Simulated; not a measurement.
# CoO, r2SCAN50: a self-consistent calculation at fixed positions

Program: an electronic-structure code (development build), plane waves with its own PAW datasets. The cell is a known structure type with other elements put in, at an estimated volume. It was generated, and needn't be a real material.

## Input

Lengths are in Å, energies in eV and positions fractional. Keys for the starting density, mixing and convergence are left out.

```yaml
crystal:
  lattice:
    - [0.0, 1.928313, 1.928313]
    - [1.928313, 0.0, 1.928313]
    - [1.928313, 1.928313, 0.0]
  atoms:
    - { symbol: Co, position: [0.0, 0.0, 0.0], spin: 3.0 }
    - { symbol: O, position: [0.5, 0.5, 0.5] }
kpoints:
  mp_grid: { grid: [8, 8, 8], shift: [0, 0, 0] }
magnetization:
  spin_polarized: true
scf:
  occupations: { method: fermi_dirac }
hamiltonian:
  pseudopotentials: { kind: paw }
  xc: r2scan50
basis:
  ecutwfc: 500
```

## Result

- Free energy: -5695.3480 eV per cell, -2847.6740 eV per atom (its zero depends on the PAW datasets)
- Energy extrapolated to zero smearing: -5695.3480 eV per cell
- Valence electrons: 23
- k-points at the start of the run: 29
- Spin: collinear
- Total spin moment of the cell: about 3.0 μB

Electrons near each atom are the smooth valence density's integral over a sphere (radii in Å: Co 1.39, O 0.95). The spheres may overlap, only waves up to 11 Å⁻¹ are summed, and the values aren't ionic charges. The spin moments are the program's own, from other spheres that don't overlap.

| Atom | Electrons | Spin moment, μB |
|---|---|---|
| Co 1 | 18.02 | 2.62 |
| O 2 | 6.11 | 0.24 |

Long-wave Fourier components of the smooth valence density, as its integral over the cell times exp(-iG·r), in electrons:

| h k l | d, Å | Re | Im |
|---|---|---|---|
| 0 0 1 | 2.227 | 6.92 | 0.00 |
| 0 1 0 | 2.227 | 6.92 | 0.00 |
| 1 0 0 | 2.227 | 6.99 | 0.00 |
| 1 1 1 | 2.227 | 6.92 | 0.00 |
| 0 1 1 | 1.928 | 12.3 | 0.00 |
| 1 0 1 | 1.928 | 12.3 | 0.00 |
| 1 1 0 | 1.928 | 12.3 | 0.00 |
| 0 1 -1 | 1.363 | 7.68 | 0.00 |
| 1 0 -1 | 1.363 | 7.89 | 0.00 |
| 1 1 2 | 1.363 | 7.68 | 0.00 |
| 1 2 1 | 1.363 | 7.68 | 0.00 |
| 1 -1 0 | 1.363 | 7.89 | 0.00 |
| 2 1 1 | 1.363 | 7.89 | 0.00 |
| 0 1 2 | 1.163 | 4.01 | 0.00 |

This state isn't known to be the ground state. A hybrid can settle in a wrong state on a partly filled d or f shell, so these values are doubtful.
